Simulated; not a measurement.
# Ag2As4Cu2, revPBE +U: a self-consistent calculation at fixed positions

Program: an electronic-structure code (development build), plane waves with its own PAW datasets. The cell is a known structure type with other elements put in, at an estimated volume. It was generated, and needn't be a real material.

## Input

Lengths are in Å, energies in eV and positions fractional. Keys for the starting density, mixing and convergence are left out.

```yaml
crystal:
  lattice:
    - [3.739411, 0.0, 0.0]
    - [0.0, 3.739411, 0.0]
    - [0.0, 0.0, 9.503376]
  atoms:
    - { symbol: Ag, position: [0.25, 0.25, 0.23757] }
    - { symbol: Ag, position: [0.75, 0.75, 0.76243] }
    - { symbol: As, position: [0.75, 0.25, 0.0] }
    - { symbol: As, position: [0.25, 0.75, 0.0] }
    - { symbol: As, position: [0.75, 0.75, 0.33914] }
    - { symbol: As, position: [0.25, 0.25, 0.66086] }
    - { symbol: Cu, position: [0.75, 0.25, 0.5] }
    - { symbol: Cu, position: [0.25, 0.75, 0.5] }
kpoints:
  mp_grid: { grid: [5, 5, 2], shift: [0.0, 0.0, 0.0] }
magnetization:
  spin_polarized: false
scf:
  occupations: { method: fermi_dirac }
  lower_state_search: "off"
hamiltonian:
  pseudopotentials: { kind: paw }
  xc: revpbe
  hubbard:
    projectors: all-electron-ortho-atomic
    sites: [{ species: Ag, l: d, u_eff: 6.88 }]
basis:
  ecutwfc: 420
```

## Result

- Free energy: -47888.1307 eV per cell, -5986.0163 eV per atom (its zero depends on the PAW datasets)
- Energy extrapolated to zero smearing: -47888.0814 eV per cell
- Valence electrons: 136
- k-points at the start of the run: 12
- Spin: not polarised

Electrons near each atom are the smooth valence density's integral over a sphere (radii in Å: Ag 1.40, As 1.40, Cu 1.40). The spheres may overlap, only waves up to 11 Å⁻¹ are summed, and the values aren't ionic charges.

| Atom | Electrons |
|---|---|
| Ag 1 | 18.14 |
| Ag 2 | 18.14 |
| As 3 | 14.03 |
| As 4 | 14.03 |
| As 5 | 14.21 |
| As 6 | 14.21 |
| Cu 7 | 18.94 |
| Cu 8 | 18.94 |

Eigenvalues of the Hubbard occupation matrices (for one spin):

- Ag 1 4d: 0.98 0.99 0.99 0.99 0.99
- Ag 2 4d: 0.98 0.99 0.99 0.99 0.99

Long-wave Fourier components of the smooth valence density, as its integral over the cell times exp(-iG·r), in electrons:

| h k l | d, Å | Re | Im |
|---|---|---|---|
| 0 0 1 | 9.503 | -20.6 | 0.00 |
| 0 0 2 | 4.752 | 16.2 | 0.00 |
| 0 1 1 | 3.480 | -9.15 | 0.00 |
| 0 1 -1 | 3.480 | 9.15 | 0.00 |
| 1 0 1 | 3.480 | -9.15 | 0.00 |
| 1 0 -1 | 3.480 | 9.15 | 0.00 |
| 0 0 3 | 3.168 | 5.33 | 0.00 |
| 0 1 2 | 2.939 | -21.7 | 0.00 |
| 0 1 -2 | 2.939 | 21.7 | 0.00 |
| 1 0 2 | 2.939 | -21.7 | 0.00 |
| 1 0 -2 | 2.939 | 21.7 | 0.00 |
| 1 1 0 | 2.644 | 4.31 | 0.00 |
| 1 -1 0 | 2.644 | -4.31 | 0.00 |
| 1 1 1 | 2.547 | -1.24 | 0.00 |

This state isn't known to be the ground state.
